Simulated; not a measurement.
# Se2MoCu, a composed functional: a self-consistent calculation at fixed positions

Program: an electronic-structure code (development build), plane waves with its own PAW datasets. The cell is a known structure type with other elements put in, then strained and with its atoms displaced. It was generated, and needn't be a real material.

## Input

Lengths are in Å, energies in eV and positions fractional. Keys for the starting density, mixing and convergence are left out.

```yaml
crystal:
  lattice:
    - [3.758358, 0.005776, 0.011153]
    - [-1.874177, 3.279769, -0.027147]
    - [-1.857853, 1.047432, 6.605517]
  atoms:
    - { symbol: Se, position: [0.973658, 0.972794, 0.987147], spin: 0.0 }
    - { symbol: Se, position: [0.049995, 0.859083, 0.358744], spin: 0.0 }
    - { symbol: Mo, position: [0.721658, 0.279869, 0.221143], spin: 2.0 }
    - { symbol: Cu, position: [0.271477, 0.72161, 0.770249], spin: 1.0 }
kpoints:
  mp_grid: { grid: [3, 3, 2], shift: [0, 0, 0] }
magnetization:
  spin_polarized: true
scf:
  occupations: { method: fermi_dirac }
hamiltonian:
  pseudopotentials: { kind: paw }
  xc:
    exchange: pbe
    correlation: pbe
    exx: { coeff: 0.363, omega: 0.23 }
basis:
  ecutwfc: 420
```

## Result

The hybrid ran on the mesh above. Its free energy and density were then corrected to a 6×6×3 mesh, by adding the change that a PBE run showed between the two meshes.

- Free energy: -22523.2384 eV per cell, -5630.8096 eV per atom (its zero depends on the PAW datasets)
- Valence electrons: 65
- k-points at the start of the run: 10
- Spin: collinear
- Total spin moment of the cell: about 0.7 μB

Electrons near each atom are the smooth valence density's integral over a sphere (radii in Å: Se 1.40, Mo 1.40, Cu 1.40). The spheres may overlap, only waves up to 11 Å⁻¹ are summed, and the values aren't ionic charges. The spin moments are the program's own, from other spheres that don't overlap.

| Atom | Electrons | Spin moment, μB |
|---|---|---|
| Se 1 | 15.33 | 0.03 |
| Se 2 | 15.70 | 0.00 |
| Mo 3 | 13.00 | 0.47 |
| Cu 4 | 18.26 | 0.01 |

Long-wave Fourier components of the smooth valence density, as its integral over the cell times exp(-iG·r), in electrons:

| h k l | d, Å | Re | Im |
|---|---|---|---|
| 0 0 1 | 6.618 | 9.76 | -4.38 |
| 0 0 2 | 3.309 | -13.6 | 14.0 |
| 0 1 0 | 3.245 | 14.2 | 17.4 |
| 1 0 0 | 3.222 | 18.5 | -8.38 |
| 1 -1 -1 | 3.208 | 21.2 | 15.5 |
| 1 -1 0 | 3.106 | -6.51 | -8.71 |
| 0 1 1 | 3.104 | -9.85 | -8.73 |
| 1 0 -1 | 3.104 | -15.8 | 11.4 |
| 0 1 -1 | 2.755 | 19.9 | 2.63 |
| 1 0 1 | 2.727 | 21.3 | -4.29 |
| 1 -1 -2 | 2.709 | 20.8 | -4.11 |
| 1 -1 1 | 2.533 | -8.67 | -3.13 |
| 1 0 -2 | 2.524 | 2.05 | -1.10 |
| 0 1 2 | 2.514 | -1.53 | 0.24 |

This state isn't known to be the ground state.
